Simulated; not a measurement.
# ReScBa2O6, r2SCAN +U with spin-orbit coupling: a self-consistent calculation at fixed positions

Program: an electronic-structure code (development build), plane waves with its own PAW datasets. The cell is a known structure type with other elements put in, at an estimated volume. It was generated, and needn't be a real material.

## Input

Lengths are in Å, energies in eV and positions fractional. Keys for the starting density, mixing and convergence are left out.

```yaml
crystal:
  lattice:
    - [0.0, 4.04375345, 4.04375345]
    - [4.04375345, 0.0, 4.04375345]
    - [4.04375345, 4.04375345, 0.0]
  atoms:
    - { symbol: Re, position: [0.0, 0.0, 0.0] }
    - { symbol: Sc, position: [0.5, 0.5, 0.5] }
    - { symbol: Ba, position: [0.25, 0.25, 0.25] }
    - { symbol: Ba, position: [0.75, 0.75, 0.75] }
    - { symbol: O, position: [0.762132698, 0.237867302, 0.237867302] }
    - { symbol: O, position: [0.237867302, 0.762132698, 0.762132698] }
    - { symbol: O, position: [0.237867302, 0.762132698, 0.237867302] }
    - { symbol: O, position: [0.762132698, 0.237867302, 0.762132698] }
    - { symbol: O, position: [0.237867302, 0.237867302, 0.762132698] }
    - { symbol: O, position: [0.762132698, 0.762132698, 0.237867302] }
kpoints:
  mp_grid: { grid: [4, 4, 4], shift: [0.0, 0.0, 0.0] }
magnetization:
  noncollinear: true
  spin_orbit: true
scf:
  occupations: { method: fermi_dirac, width: 0.0224 }
hamiltonian:
  pseudopotentials: { kind: paw_fr }
  xc: r2scan
  hubbard:
    projectors: all-electron-ortho-atomic
    sites: [{ species: Re, l: d, u: 2.33, j: 0.88 }]
basis:
  ecutwfc: 500
```

## Result

- Free energy: -28321.5482 eV per cell, -2832.1548 eV per atom (its zero depends on the PAW datasets)
- Energy extrapolated to zero smearing: -28321.5441 eV per cell
- Valence electrons: 82
- k-points at the start of the run: 8
- Spin: spinor wavefunctions, with every site's spin moment under 0.01 μB

Electrons near each atom are the smooth valence density's integral over a sphere (radii in Å: Re 1.40, Sc 1.40, Ba 1.40, O 0.95). The spheres may overlap, only waves up to 11 Å⁻¹ are summed, and the values aren't ionic charges.

| Atom | Electrons |
|---|---|
| Re 1 | 14.74 |
| Sc 2 | 10.01 |
| Ba 3 | 7.42 |
| Ba 4 | 7.42 |
| O 5 | 5.79 |
| O 6 | 5.79 |
| O 7 | 5.79 |
| O 8 | 5.79 |
| O 9 | 5.79 |
| O 10 | 5.79 |

Eigenvalues of the Hubbard occupation matrices (spin and orbital together):

- Re 1 5d: 0.37 0.37 0.39 0.39 0.39 0.39 0.65 0.65 0.65 0.65

Long-wave Fourier components of the smooth valence density, as its integral over the cell times exp(-iG·r), in electrons:

| h k l | d, Å | Re | Im |
|---|---|---|---|
| 0 0 1 | 4.669 | 5.32 | 0.00 |
| 0 1 0 | 4.669 | 5.32 | 0.00 |
| 1 0 0 | 4.669 | 5.32 | 0.00 |
| 1 1 1 | 4.669 | 5.32 | 0.00 |
| 0 1 1 | 4.044 | 18.0 | 0.00 |
| 1 0 1 | 4.044 | 18.0 | 0.00 |
| 1 1 0 | 4.044 | 18.0 | 0.00 |
| 0 1 -1 | 2.859 | 11.3 | 0.00 |
| 1 0 -1 | 2.859 | 11.3 | 0.00 |
| 1 1 2 | 2.859 | 11.3 | 0.00 |
| 1 2 1 | 2.859 | 11.3 | 0.00 |
| 1 -1 0 | 2.859 | 11.3 | 0.00 |
| 2 1 1 | 2.859 | 11.3 | 0.00 |
| 0 1 2 | 2.438 | 0.54 | 0.00 |

A later search on this cell and these settings reached a state 45 meV per atom lower, so the state above isn't the ground state.
